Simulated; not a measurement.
# Pd3Sn, PBE: a self-consistent calculation at fixed positions

Program: an electronic-structure code (development build), plane waves with its own PAW datasets. The cell is a known structure type with other elements put in, at an estimated volume. It was generated, and needn't be a real material.

## Input

Lengths are in Å, energies in eV and positions fractional. Keys for the starting density, mixing and convergence are left out.

```yaml
crystal:
  lattice:
    - [3.902064, 0.0, 0.0]
    - [0.0, 3.902064, 0.0]
    - [0.0, 0.0, 3.902064]
  atoms:
    - { symbol: Pd, position: [0.5, 0.5, 0.0] }
    - { symbol: Pd, position: [0.0, 0.5, 0.5] }
    - { symbol: Pd, position: [0.5, 0.0, 0.5] }
    - { symbol: Sn, position: [0.0, 0.0, 0.0] }
kpoints:
  mp_grid: { grid: [5, 5, 5], shift: [0.5, 0.5, 0.5] }
magnetization:
  spin_polarized: false
scf:
  occupations: { method: fermi_dirac }
  lower_state_search: "off"
hamiltonian:
  pseudopotentials: { kind: paw }
  xc: pbe
basis:
  ecutwfc: 420
```

## Result

- Free energy: -26944.3984 eV per cell, -6736.0996 eV per atom (its zero depends on the PAW datasets)
- Energy extrapolated to zero smearing: -26944.3787 eV per cell
- Valence electrons: 68
- k-points at the start of the run: 10
- Spin: not polarised

Electrons near each atom are the smooth valence density's integral over a sphere (radii in Å: Pd 1.40, Sn 1.40). The spheres may overlap, only waves up to 11 Å⁻¹ are summed, and the values aren't ionic charges.

| Atom | Electrons |
|---|---|
| Pd 1 | 17.54 |
| Pd 2 | 17.54 |
| Pd 3 | 17.54 |
| Sn 4 | 12.49 |

Long-wave Fourier components of the smooth valence density, as its integral over the cell times exp(-iG·r), in electrons:

| h k l | d, Å | Re | Im |
|---|---|---|---|
| 0 0 1 | 3.902 | -3.99 | 0.00 |
| 0 1 0 | 3.902 | -3.99 | 0.00 |
| 1 0 0 | 3.902 | -3.99 | 0.00 |
| 0 1 1 | 2.759 | -3.31 | 0.00 |
| 0 1 -1 | 2.759 | -3.31 | 0.00 |
| 1 0 1 | 2.759 | -3.31 | 0.00 |
| 1 0 -1 | 2.759 | -3.31 | 0.00 |
| 1 1 0 | 2.759 | -3.31 | 0.00 |
| 1 -1 0 | 2.759 | -3.31 | 0.00 |
| 1 1 1 | 2.253 | 32.2 | 0.00 |
| 1 1 -1 | 2.253 | 32.2 | 0.00 |
| 1 -1 1 | 2.253 | 32.2 | 0.00 |
| 1 -1 -1 | 2.253 | 32.2 | 0.00 |
| 0 0 2 | 1.951 | 26.4 | 0.00 |

This state isn't known to be the ground state.
